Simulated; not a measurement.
# ZnCa2N3CdNi3, PBE: a self-consistent calculation at fixed positions

Program: an electronic-structure code (development build), plane waves with its own PAW datasets. The cell is a stack of two films. It was generated, and needn't be a real material.

## Input

Lengths are in Å, energies in eV and positions fractional. Keys for the starting density, mixing and convergence are left out.

```yaml
crystal:
  lattice:
    - [3.758439, -0.006491, -0.013153]
    - [-0.006491, 3.777966, -0.007214]
    - [-0.03859, -0.021165, 10.9282]
  atoms:
    - { symbol: Zn, position: [0.996816, 0.493007, 0.457928] }
    - { symbol: Ca, position: [0.993456, 0.499253, 0.098651] }
    - { symbol: Ca, position: [0.495884, 0.017085, 0.28318] }
    - { symbol: "N", position: [0.987847, 0.502006, 0.302313] }
    - { symbol: "N", position: [0.511612, 0.98708, 0.080159] }
    - { symbol: Cd, position: [0.130163, 0.145769, 0.858014] }
    - { symbol: Ni, position: [0.620143, 0.152981, 0.661227] }
    - { symbol: Ni, position: [0.613874, 0.654204, 0.858651] }
    - { symbol: Ni, position: [0.117479, 0.659771, 0.66481] }
    - { symbol: "N", position: [0.61818, 0.657672, 0.670614] }
kpoints:
  mp_grid: { grid: [5, 5, 2], shift: [0.0, 0.5, 0.5] }
magnetization:
  spin_polarized: false
scf:
  occupations: { method: fermi_dirac }
  lower_state_search: "off"
hamiltonian:
  pseudopotentials: { kind: paw }
  xc: pbe
basis:
  ecutwfc: 420
```

## Result

- Free energy: -33878.8660 eV per cell, -3387.8866 eV per atom (its zero depends on the PAW datasets)
- Energy extrapolated to zero smearing: -33878.7834 eV per cell
- Valence electrons: 121
- k-points at the start of the run: 25
- Spin: not polarised

Electrons near each atom are the smooth valence density's integral over a sphere (radii in Å: Zn 1.40, Ca 1.40, N 1.02, Cd 1.40, Ni 1.38). The spheres may overlap, only waves up to 11 Å⁻¹ are summed, and the values aren't ionic charges.

| Atom | Electrons |
|---|---|
| Zn 1 | 11.82 |
| Ca 2 | 8.62 |
| Ca 3 | 8.58 |
| N 4 | 4.90 |
| N 5 | 4.55 |
| Cd 6 | 18.83 |
| Ni 7 | 17.98 |
| Ni 8 | 17.51 |
| Ni 9 | 18.14 |
| N 10 | 4.96 |

Long-wave Fourier components of the smooth valence density, as its integral over the cell times exp(-iG·r), in electrons:

| h k l | d, Å | Re | Im |
|---|---|---|---|
| 0 0 1 | 10.928 | -0.09 | 38.2 |
| 0 0 2 | 5.464 | -21.3 | 0.12 |
| 0 1 0 | 3.778 | -10.2 | 2.92 |
| 1 0 0 | 3.758 | 6.00 | 2.28 |
| 0 0 3 | 3.643 | 5.64 | 6.06 |
| 0 1 -1 | 3.575 | 11.9 | -1.42 |
| 0 1 1 | 3.566 | 4.09 | 0.46 |
| 1 0 -1 | 3.562 | -5.39 | 2.47 |
| 1 0 1 | 3.546 | -6.91 | -6.44 |
| 0 1 -2 | 3.113 | -11.5 | -1.56 |
| 1 0 -2 | 3.107 | 7.44 | -3.25 |
| 0 1 2 | 3.102 | -6.32 | -2.02 |
| 1 0 2 | 3.086 | 14.2 | 2.38 |
| 0 0 4 | 2.732 | -36.9 | 7.06 |

This state isn't known to be the ground state.
